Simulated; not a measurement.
# Fe2F4, PBE +U: a self-consistent calculation at fixed positions

Program: an electronic-structure code (development build), plane waves with its own PAW datasets. The cell is a known structure type with other elements put in, at an estimated volume. It was generated, and needn't be a real material.

## Input

Lengths are in Å, energies in eV and positions fractional. Keys for the starting density, mixing and convergence are left out.

```yaml
crystal:
  lattice:
    - [4.85754997, 0.0, 0.0]
    - [0.0, 4.85754997, 0.0]
    - [0.0, 0.0, 3.19311861]
  atoms:
    - { symbol: Fe, position: [0.0, 0.0, 0.0], spin: 4.0 }
    - { symbol: Fe, position: [0.5, 0.5, 0.5], spin: 4.0 }
    - { symbol: F, position: [0.304, 0.304, 0.0] }
    - { symbol: F, position: [0.696, 0.696, 0.0] }
    - { symbol: F, position: [0.804, 0.196, 0.5] }
    - { symbol: F, position: [0.196, 0.804, 0.5] }
kpoints:
  mp_grid: { grid: [4, 4, 6], shift: [0.5, 0.5, 0.5] }
magnetization:
  spin_polarized: true
scf:
  occupations: { method: fermi_dirac, width: 0.0204 }
  lower_state_search: full
hamiltonian:
  pseudopotentials: { kind: paw }
  xc: pbe
  hubbard:
    projectors: all-electron-ortho-atomic
    sites: [{ species: Fe, l: d, u_eff: 3.67 }]
basis:
  ecutwfc: 420
```

## Result

- Free energy: -12193.6838 eV per cell, -2032.2806 eV per atom (its zero depends on the PAW datasets)
- Energy extrapolated to zero smearing: -12193.6838 eV per cell
- Valence electrons: 60
- k-points at the start of the run: 48 (the crystal's symmetry wasn't imposed)
- Spin: collinear
- Total spin moment of the cell: about 0.0 μB

Electrons near each atom are the smooth valence density's integral over a sphere (radii in Å: Fe 1.40, F 0.96). The spheres may overlap, only waves up to 11 Å⁻¹ are summed, and the values aren't ionic charges. The spin moments are the program's own, from other spheres that don't overlap.

| Atom | Electrons | Spin moment, μB |
|---|---|---|
| Fe 1 | 15.27 | -3.47 |
| Fe 2 | 15.27 | 3.47 |
| F 3 | 6.74 | 0.02 |
| F 4 | 6.74 | 0.02 |
| F 5 | 6.74 | -0.02 |
| F 6 | 6.74 | -0.02 |

Long-wave Fourier components of the smooth valence density, as its integral over the cell times exp(-iG·r), in electrons:

| h k l | d, Å | Re | Im |
|---|---|---|---|
| 1 1 0 | 3.435 | 26.6 | 0.00 |
| 1 -1 0 | 3.435 | 26.6 | 0.00 |
| 0 1 1 | 2.668 | 14.3 | 0.00 |
| 0 1 -1 | 2.668 | 14.3 | 0.00 |
| 1 0 1 | 2.668 | 14.3 | 0.00 |
| 1 0 -1 | 2.668 | 14.3 | 0.00 |
| 0 2 0 | 2.429 | 5.04 | 0.00 |
| 2 0 0 | 2.429 | 5.04 | 0.00 |
| 1 1 1 | 2.339 | -16.4 | 0.00 |
| 1 1 -1 | 2.339 | -16.4 | 0.00 |
| 1 -1 1 | 2.339 | 16.4 | 0.00 |
| 1 -1 -1 | 2.339 | 16.4 | 0.00 |
| 1 2 0 | 2.172 | 10.5 | 0.00 |
| 1 -2 0 | 2.172 | -10.5 | 0.00 |

This state isn't known to be the ground state.
